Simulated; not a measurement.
# B2Lu, PBEsol: a self-consistent calculation at fixed positions

Program: an electronic-structure code (development build), plane waves with its own PAW datasets. The cell is strained, with displaced atoms. It was generated, and needn't be a real material.

## Input

Lengths are in Å, energies in eV and positions fractional. Keys for the starting density, mixing and convergence are left out.

```yaml
crystal:
  lattice:
    - [3.214296, -0.000875, 0.017197]
    - [-1.607906, 2.782327, -0.038245]
    - [0.019645, -0.039106, 3.642668]
  atoms:
    - { symbol: B, position: [0.307513, 0.674286, 0.543596] }
    - { symbol: B, position: [0.679878, 0.326438, 0.499702] }
    - { symbol: Lu, position: [0.010061, 0.981976, 0.963703] }
kpoints:
  mp_grid: { grid: [6, 6, 5], shift: [0.5, 0.0, 0.5] }
magnetization:
  spin_polarized: false
scf:
  occupations: { method: fermi_dirac }
  lower_state_search: "off"
hamiltonian:
  pseudopotentials: { kind: paw }
  xc: pbesol
basis:
  ecutwfc: 420
```

## Result

- Free energy: -14918.5476 eV per cell, -4972.8492 eV per atom (its zero depends on the PAW datasets)
- Energy extrapolated to zero smearing: -14918.5324 eV per cell
- Valence electrons: 31
- k-points at the start of the run: 90
- Spin: not polarised

Electrons near each atom are the smooth valence density's integral over a sphere (radii in Å: B 1.15, Lu 1.40). The spheres may overlap, only waves up to 11 Å⁻¹ are summed, and the values aren't ionic charges.

| Atom | Electrons |
|---|---|
| B 1 | 3.18 |
| B 2 | 3.11 |
| Lu 3 | 23.39 |

Long-wave Fourier components of the smooth valence density, as the integral over the cell of the density times exp(-iG·r), in electrons:

| h k l | d, Å | Re | Im |
|---|---|---|---|
| 0 0 1 | 3.642 | 15.1 | 4.87 |
| 1 -1 0 | 2.784 | 14.6 | -2.96 |
| 1 0 0 | 2.783 | 15.4 | -1.09 |
| 0 1 0 | 2.781 | 15.2 | 1.87 |
| 0 1 -1 | 2.234 | 14.7 | -1.46 |
| 1 -1 1 | 2.233 | 14.7 | 0.62 |
| 1 0 -1 | 2.213 | 13.5 | -3.86 |
| 1 0 1 | 2.210 | 14.3 | 2.17 |
| 1 -1 -1 | 2.191 | 13.6 | -5.13 |
| 0 1 1 | 2.188 | 13.3 | 4.47 |
| 0 0 2 | 1.821 | 10.6 | 4.74 |
| 2 -1 0 | 1.607 | 9.41 | -2.23 |
| 1 -2 0 | 1.606 | 9.31 | -2.69 |
| 1 1 0 | 1.606 | 9.63 | 0.48 |

This state isn't known to be the ground state.
